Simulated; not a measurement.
# CSH2, PBE: a self-consistent calculation at fixed positions

Program: an electronic-structure code (development build), plane waves with its own PAW datasets. The system is an isolated atom, molecule or cluster in a periodic box.

## Input

Lengths are in Å, energies in eV and positions fractional. Keys for the starting density, mixing and convergence are left out.

```yaml
crystal:
  lattice:
    - [8.245528, 0.0, 0.0]
    - [0.0, 10.179291, 0.0]
    - [0.0, 0.0, 9.409771]
  atoms:
    - { symbol: C, position: [0.550486187, 0.4109848, 0.493770589], spin: 2.0 }
    - { symbol: S, position: [0.481369392, 0.569896776, 0.424985925], spin: 0.0 }
    - { symbol: H, position: [0.480785739, 0.377058247, 0.575014075], spin: 0.0 }
    - { symbol: H, position: [0.449513813, 0.622941753, 0.561159933], spin: 0.0 }
kpoints:
  mp_grid: { grid: [1, 1, 1], shift: [0.0, 0.0, 0.0] }
magnetization:
  spin_polarized: true
scf:
  occupations: { method: gaussian, width: 0.0253 }
hamiltonian:
  pseudopotentials: { kind: paw }
  xc: pbe
basis:
  ecutwfc: 420
```

## Result

- Free energy: -1180.7538 eV per cell, -295.1885 eV per atom (its zero depends on the PAW datasets)
- Energy extrapolated to zero smearing: -1180.7538 eV per cell
- Valence electrons: 12
- k-points at the start of the run: 1
- Spin: collinear
- Total spin moment of the cell: about 0.0 μB

Electrons near each atom are the smooth valence density's integral over a sphere (radii in Å: C 1.06, S 1.32, H 0.66). The spheres may overlap, only waves up to 11 Å⁻¹ are summed, and the values aren't ionic charges. The spin moments are the program's own, from other spheres that don't overlap.

| Atom | Electrons | Spin moment, μB |
|---|---|---|
| C 1 | 3.75 | 0.02 |
| S 2 | 5.47 | -0.03 |
| H 3 | 0.97 | -0.01 |
| H 4 | 0.70 | 0.02 |

Long-wave Fourier components of the smooth valence density, as its integral over the cell times exp(-iG·r), in electrons:

| h k l | d, Å | Re | Im |
|---|---|---|---|
| 0 1 0 | 10.179 | -9.61 | 0.23 |
| 0 0 1 | 9.410 | -10.4 | -2.01 |
| 1 0 0 | 8.245 | -10.5 | 0.29 |
| 0 1 1 | 6.910 | 9.26 | 1.80 |
| 0 1 -1 | 6.910 | 7.41 | -1.71 |
| 1 1 0 | 6.407 | 9.46 | -0.42 |
| 1 -1 0 | 6.407 | 7.45 | 0.02 |
| 1 0 1 | 6.202 | 9.13 | 1.36 |
| 1 0 -1 | 6.202 | 9.18 | -2.08 |
| 1 1 1 | 5.296 | -9.04 | -1.38 |
| 1 1 -1 | 5.296 | -7.47 | 1.85 |
| 1 -1 1 | 5.296 | -5.53 | -1.11 |
| 1 -1 -1 | 5.296 | -7.33 | 1.69 |
| 0 2 0 | 5.090 | 4.27 | -0.39 |

This state isn't known to be the ground state.
